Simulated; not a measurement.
# Sc4Sn8, a composed functional: a self-consistent calculation at fixed positions

Program: an electronic-structure code (development build), plane waves with its own PAW datasets. The cell matches entry 2003934 of the Crystallography Open Database, at 0.969 times its volume per atom.

## Input

Lengths are in Å, energies in eV and positions fractional. Keys for the starting density, mixing and convergence are left out.

```yaml
crystal:
  lattice:
    - [-2.09421651, 2.09421651, 15.35610352]
    - [2.09421651, -2.09421651, 15.35610352]
    - [2.09421651, 2.09421651, -15.35610352]
  atoms:
    - { symbol: Sc, position: [0.4516, 0.2016, 0.25] }
    - { symbol: Sc, position: [0.2016, 0.4516, 0.75] }
    - { symbol: Sc, position: [0.5484, 0.7984, 0.75] }
    - { symbol: Sc, position: [0.7984, 0.5484, 0.25] }
    - { symbol: Sn, position: [0.2832, 0.0332, 0.25] }
    - { symbol: Sn, position: [0.0332, 0.2832, 0.75] }
    - { symbol: Sn, position: [0.7168, 0.9668, 0.75] }
    - { symbol: Sn, position: [0.9668, 0.7168, 0.25] }
    - { symbol: Sn, position: [0.625, 0.375, 0.25] }
    - { symbol: Sn, position: [0.375, 0.625, 0.75] }
    - { symbol: Sn, position: [0.875, 0.125, 0.75] }
    - { symbol: Sn, position: [0.125, 0.875, 0.25] }
kpoints:
  mp_grid: { grid: [4, 4, 6], shift: [0.0, 0.0, 0.5] }
magnetization:
  spin_polarized: false
scf:
  occupations: { method: methfessel_paxton, width: 0.0742 }
  lower_state_search: "off"
hamiltonian:
  pseudopotentials: { kind: paw }
  xc: { exchange: { slater: 0.88, pbe: 0.12 }, correlation: pbe }
basis:
  ecutwfc: 420
```

## Result

- Free energy: -55084.7231 eV per cell, -4590.3936 eV per atom (its zero depends on the PAW datasets)
- Energy extrapolated to zero smearing: -55084.7222 eV per cell
- Valence electrons: 156
- k-points at the start of the run: 30
- Spin: not polarised

Electrons near each atom are the smooth valence density's integral over a sphere (radii in Å: Sc 1.40, Sn 1.40). The spheres may overlap, only waves up to 11 Å⁻¹ are summed, and the values aren't ionic charges.

| Atom | Electrons |
|---|---|
| Sc 1 | 9.54 |
| Sc 2 | 9.54 |
| Sc 3 | 9.54 |
| Sc 4 | 9.54 |
| Sn 5 | 12.36 |
| Sn 6 | 12.36 |
| Sn 7 | 12.36 |
| Sn 8 | 12.36 |
| Sn 9 | 12.32 |
| Sn 10 | 12.32 |
| Sn 11 | 12.31 |
| Sn 12 | 12.31 |

Long-wave Fourier components of the smooth valence density, as its integral over the cell times exp(-iG·r), in electrons:

| h k l | d, Å | Re | Im |
|---|---|---|---|
| 2 2 -2 | 7.678 | -2.87 | 0.00 |
| 0 1 0 | 4.150 | 5.39 | 0.00 |
| 0 1 -1 | 4.150 | -5.39 | 0.00 |
| 1 0 0 | 4.150 | 5.39 | 0.00 |
| 1 0 -1 | 4.150 | 5.39 | 0.00 |
| 1 2 -2 | 3.877 | 6.16 | 0.00 |
| 1 2 -1 | 3.877 | 6.15 | 0.00 |
| 2 1 -2 | 3.877 | 6.16 | 0.00 |
| 2 1 -1 | 3.877 | -6.15 | 0.00 |
| 4 4 -4 | 3.839 | 12.2 | 0.00 |
| 2 3 -2 | 3.461 | 6.73 | 0.00 |
| 2 3 -3 | 3.461 | -6.73 | 0.00 |
| 3 2 -3 | 3.461 | 6.73 | 0.00 |
| 3 2 -2 | 3.461 | 6.73 | 0.00 |

This state isn't known to be the ground state.
